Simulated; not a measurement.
# K12F11O, PBE: a self-consistent calculation at fixed positions

Program: an electronic-structure code (development build), plane waves with its own PAW datasets. The cell is a crystal's, with a point defect. It was generated, and needn't be a real material.

## Input

Lengths are in Å, energies in eV and positions fractional. Keys for the starting density, mixing and convergence are left out.

```yaml
crystal:
  lattice:
    - [0.0, 5.38138432, 5.38138432]
    - [5.38138432, 0.0, 5.38138432]
    - [8.07207648, 8.07207648, 0.0]
  atoms:
    - { symbol: K, position: [0.0, 0.0, 0.0] }
    - { symbol: K, position: [0.0, 0.0, 0.333333333] }
    - { symbol: K, position: [0.0, 0.0, 0.666666667] }
    - { symbol: K, position: [0.0, 0.5, 0.0] }
    - { symbol: K, position: [0.0, 0.5, 0.333333333] }
    - { symbol: K, position: [0.0, 0.5, 0.666666667] }
    - { symbol: K, position: [0.5, 0.0, 0.0] }
    - { symbol: K, position: [0.5, 0.0, 0.333333333] }
    - { symbol: K, position: [0.5, 0.0, 0.666666667] }
    - { symbol: K, position: [0.5, 0.5, 0.0] }
    - { symbol: K, position: [0.5, 0.5, 0.333333333] }
    - { symbol: K, position: [0.5, 0.5, 0.666666667] }
    - { symbol: F, position: [0.25, 0.25, 0.166666667] }
    - { symbol: F, position: [0.25, 0.25, 0.5] }
    - { symbol: F, position: [0.25, 0.25, 0.833333333] }
    - { symbol: F, position: [0.25, 0.75, 0.166666667] }
    - { symbol: F, position: [0.25, 0.75, 0.5] }
    - { symbol: F, position: [0.25, 0.75, 0.833333333] }
    - { symbol: F, position: [0.75, 0.25, 0.166666667] }
    - { symbol: F, position: [0.75, 0.25, 0.5] }
    - { symbol: F, position: [0.75, 0.25, 0.833333333] }
    - { symbol: F, position: [0.75, 0.75, 0.166666667] }
    - { symbol: F, position: [0.75, 0.75, 0.5] }
    - { symbol: O, position: [0.75, 0.75, 0.833333333], spin: 1.0 }
kpoints:
  mp_grid: { grid: [3, 3, 2], shift: [0.0, 0.0, 0.0] }
magnetization:
  spin_polarized: true
scf:
  occupations: { method: gaussian, width: 0.0107 }
hamiltonian:
  pseudopotentials: { kind: paw }
  xc: pbe
basis:
  ecutwfc: 420
```

## Result

- Free energy: -27940.6688 eV per cell, -1164.1945 eV per atom (its zero depends on the PAW datasets)
- Energy extrapolated to zero smearing: -27940.6688 eV per cell
- Valence electrons: 191
- k-points at the start of the run: 8
- Spin: collinear
- Total spin moment of the cell: about 1.0 μB

Electrons near each atom are the smooth valence density's integral over a sphere (radii in Å: K 1.40, F 0.96, O 0.95). The spheres may overlap, only waves up to 11 Å⁻¹ are summed, and the values aren't ionic charges. The spin moments are the program's own, from other spheres that don't overlap.

| Atom | Electrons | Spin moment, μB |
|---|---|---|
| K 1 | 7.86 | 0.00 |
| K 2 | 7.86 | 0.00 |
| K 3 | 7.87 | 0.00 |
| K 4 | 7.87 | 0.01 |
| K 5 | 7.86 | 0.00 |
| K 6 | 7.87 | 0.01 |
| K 7 | 7.87 | 0.01 |
| K 8 | 7.86 | 0.00 |
| K 9 | 7.87 | 0.01 |
| K 10 | 7.87 | 0.00 |
| K 11 | 7.86 | 0.00 |
| K 12 | 7.86 | 0.00 |
| F 13 | 6.68 | 0.00 |
| F 14 | 6.68 | 0.00 |
| F 15 | 6.68 | 0.00 |
| F 16 | 6.68 | 0.00 |
| F 17 | 6.68 | 0.00 |
| F 18 | 6.68 | 0.00 |
| F 19 | 6.68 | 0.00 |
| F 20 | 6.68 | 0.00 |
| F 21 | 6.68 | 0.00 |
| F 22 | 6.68 | 0.00 |
| F 23 | 6.68 | 0.00 |
| O 24 | 5.38 | 0.91 |

Long-wave Fourier components of the smooth valence density, as its integral over the cell times exp(-iG·r), in electrons:

| h k l | d, Å | Re | Im |
|---|---|---|---|
| 0 0 1 | 9.321 | -0.52 | -0.90 |
| 1 1 1 | 6.591 | 0.54 | 0.94 |
| 0 1 0 | 6.214 | 0.00 | -1.03 |
| 1 0 0 | 6.214 | 0.00 | -1.03 |
| 1 0 1 | 6.214 | 0.89 | -0.51 |
| 0 1 1 | 6.214 | 0.89 | -0.51 |
| 1 1 0 | 5.381 | 1.13 | 0.00 |
| 1 1 2 | 5.381 | -0.55 | 0.96 |
| 0 0 2 | 4.660 | 0.57 | -0.99 |
| 0 1 -1 | 4.521 | -0.94 | -0.55 |
| 1 0 -1 | 4.521 | -0.94 | -0.55 |
| 0 1 2 | 4.521 | 0.94 | 0.54 |
| 1 0 2 | 4.521 | 0.94 | 0.54 |
| 1 1 -1 | 3.805 | 0.59 | -1.03 |

This state isn't known to be the ground state.
